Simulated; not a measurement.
# Sn6Mo10, BLYP: a self-consistent calculation at fixed positions

Program: an electronic-structure code (development build), plane waves with its own PAW datasets. The cell is a slab in vacuum. It was generated, and needn't be a real material.

## Input

Lengths are in Å, energies in eV and positions fractional. Keys for the starting density, mixing and convergence are left out.

```yaml
crystal:
  lattice:
    - [5.460329, 0.0, 0.0]
    - [-0.114343, -8.059134, 0.0]
    - [0.0, 0.0, 22.20155446]
  atoms:
    - { symbol: Sn, position: [0.205413, 0.654939, 0.49457025] }
    - { symbol: Sn, position: [0.712675, 0.259098, 0.49562692] }
    - { symbol: Sn, position: [0.175943, 0.067935, 0.61388416] }
    - { symbol: Sn, position: [0.731638, 0.751452, 0.43413395] }
    - { symbol: Sn, position: [0.224009, 0.15179, 0.43565241] }
    - { symbol: Sn, position: [0.66995, 0.870296, 0.61365574] }
    - { symbol: Mo, position: [0.982515, 0.448117, 0.41467378] }
    - { symbol: Mo, position: [0.455718, 0.963271, 0.51626819] }
    - { symbol: Mo, position: [0.960659, 0.956657, 0.51219751] }
    - { symbol: Mo, position: [0.48247, 0.442067, 0.41582454] }
    - { symbol: Mo, position: [0.242323, 0.832793, 0.38285608] }
    - { symbol: Mo, position: [0.739516, 0.059324, 0.38414735] }
    - { symbol: Mo, position: [0.178751, 0.704351, 0.61316857] }
    - { symbol: Mo, position: [0.700764, 0.572973, 0.54653401] }
    - { symbol: Mo, position: [0.189539, 0.34508, 0.54508116] }
    - { symbol: Mo, position: [0.678156, 0.239649, 0.61714393] }
kpoints:
  mp_grid: { grid: [4, 3, 1], shift: [0.5, 0.5, 0.0] }
magnetization:
  spin_polarized: false
scf:
  occupations: { method: fermi_dirac, width: 0.0877 }
  lower_state_search: "off"
hamiltonian:
  pseudopotentials: { kind: paw }
  xc: blyp
efield:
  axis: 3
  dipole_correction: true
basis:
  ecutwfc: 420
```

## Result

- Free energy: -85914.7314 eV per cell, -5369.6707 eV per atom (its zero depends on the PAW datasets)
- Energy extrapolated to zero smearing: -85914.3814 eV per cell
- Valence electrons: 224
- k-points at the start of the run: 6
- Spin: not polarised

Electrons near each atom are the smooth valence density's integral over a sphere (radii in Å: Sn 1.40, Mo 1.40). The spheres may overlap, only waves up to 11 Å⁻¹ are summed, and the values aren't ionic charges.

| Atom | Electrons |
|---|---|
| Sn 1 | 12.66 |
| Sn 2 | 12.70 |
| Sn 3 | 12.47 |
| Sn 4 | 12.57 |
| Sn 5 | 12.63 |
| Sn 6 | 12.47 |
| Mo 7 | 12.60 |
| Mo 8 | 12.83 |
| Mo 9 | 12.82 |
| Mo 10 | 12.61 |
| Mo 11 | 12.29 |
| Mo 12 | 12.31 |
| Mo 13 | 12.35 |
| Mo 14 | 12.39 |
| Mo 15 | 12.44 |
| Mo 16 | 12.32 |

Long-wave Fourier components of the smooth valence density, as its integral over the cell times exp(-iG·r), in electrons:

| h k l | d, Å | Re | Im |
|---|---|---|---|
| 0 0 1 | 22.202 | -193 | 2.37 |
| 0 0 2 | 11.101 | 116 | -1.18 |
| 0 1 0 | 8.059 | 17.5 | 2.91 |
| 0 1 1 | 7.575 | -12.1 | 4.17 |
| 0 1 -1 | 7.575 | -11.5 | -7.51 |
| 0 0 3 | 7.401 | -31.0 | -3.84 |
| 0 1 2 | 6.522 | 0.06 | -10.4 |
| 0 1 -2 | 6.522 | -2.34 | 8.18 |
| 0 0 4 | 5.550 | -26.8 | 9.20 |
| 1 0 0 | 5.460 | 1.29 | -0.11 |
| 0 1 3 | 5.451 | 9.36 | 12.4 |
| 0 1 -3 | 5.451 | 14.3 | -5.61 |
| 1 0 1 | 5.302 | -1.53 | -0.40 |
| 1 0 -1 | 5.302 | -1.33 | 0.86 |

This state isn't known to be the ground state.
